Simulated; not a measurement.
# Sb2Be2Na2, r2SCANh: a self-consistent calculation at fixed positions

Program: an electronic-structure code (development build), plane waves with its own PAW datasets. The cell matches entry 7221254 of the Crystallography Open Database, at 1.006 times its volume per atom.

## Input

Lengths are in Å, energies in eV and positions fractional. Keys for the starting density, mixing and convergence are left out.

```yaml
crystal:
  lattice:
    - [4.152476, 0.0, 0.0]
    - [-2.076238, 3.59615, 0.0]
    - [0.0, 0.0, 9.339062]
  atoms:
    - { symbol: Sb, position: [0.3333, 0.6667, 0.25] }
    - { symbol: Sb, position: [0.6666, 0.3333, 0.75] }
    - { symbol: Be, position: [0.3333, 0.6667, 0.75] }
    - { symbol: Be, position: [0.6666, 0.3333, 0.25] }
    - { symbol: Na, position: [0.0, 0.0, 0.0] }
    - { symbol: Na, position: [0.0, 0.0, 0.5] }
kpoints:
  mp_grid: { grid: [4, 4, 1], shift: [0, 0, 0] }
magnetization:
  spin_polarized: false
scf:
  occupations: { method: fermi_dirac }
hamiltonian:
  pseudopotentials: { kind: paw }
  xc: r2scanh
basis:
  ecutwfc: 500
```

## Result

The hybrid ran on the mesh above. Its free energy and density were then corrected to a 5×5×2 mesh, by adding the change that an r2SCAN run showed between the two meshes.

- Free energy: -16163.7424 eV per cell, -2693.9571 eV per atom (its zero depends on the PAW datasets)
- Valence electrons: 52
- k-points at the start of the run: 7
- Spin: not polarised

Electrons near each atom are the smooth valence density's integral over a sphere (radii in Å: Sb 1.40, Be 1.31, Na 1.40). The spheres may overlap, only waves up to 11 Å⁻¹ are summed, and the values aren't ionic charges.

| Atom | Electrons |
|---|---|
| Sb 1 | 13.34 |
| Sb 2 | 13.34 |
| Be 3 | 1.82 |
| Be 4 | 1.82 |
| Na 5 | 8.20 |
| Na 6 | 8.20 |

Long-wave Fourier components of the smooth valence density, as its integral over the cell times exp(-iG·r), in electrons:

| h k l | d, Å | Re | Im |
|---|---|---|---|
| 0 0 2 | 4.670 | -10.8 | 0.00 |
| 0 1 0 | 3.596 | 3.13 | 0.00 |
| 1 0 0 | 3.596 | 3.12 | 0.00 |
| 1 -1 0 | 3.596 | 3.12 | 0.00 |
| 0 1 1 | 3.356 | 15.7 | 0.00 |
| 0 1 -1 | 3.356 | -15.7 | 0.00 |
| 1 0 1 | 3.356 | -15.7 | 0.00 |
| 1 0 -1 | 3.356 | 15.7 | 0.00 |
| 1 -1 1 | 3.356 | 15.7 | 0.00 |
| 1 -1 -1 | 3.356 | -15.7 | 0.00 |
| 0 1 2 | 2.849 | 22.0 | 0.00 |
| 0 1 -2 | 2.849 | 22.0 | 0.00 |
| 1 0 2 | 2.849 | 22.0 | 0.00 |
| 1 0 -2 | 2.849 | 22.0 | 0.00 |

This state isn't known to be the ground state.
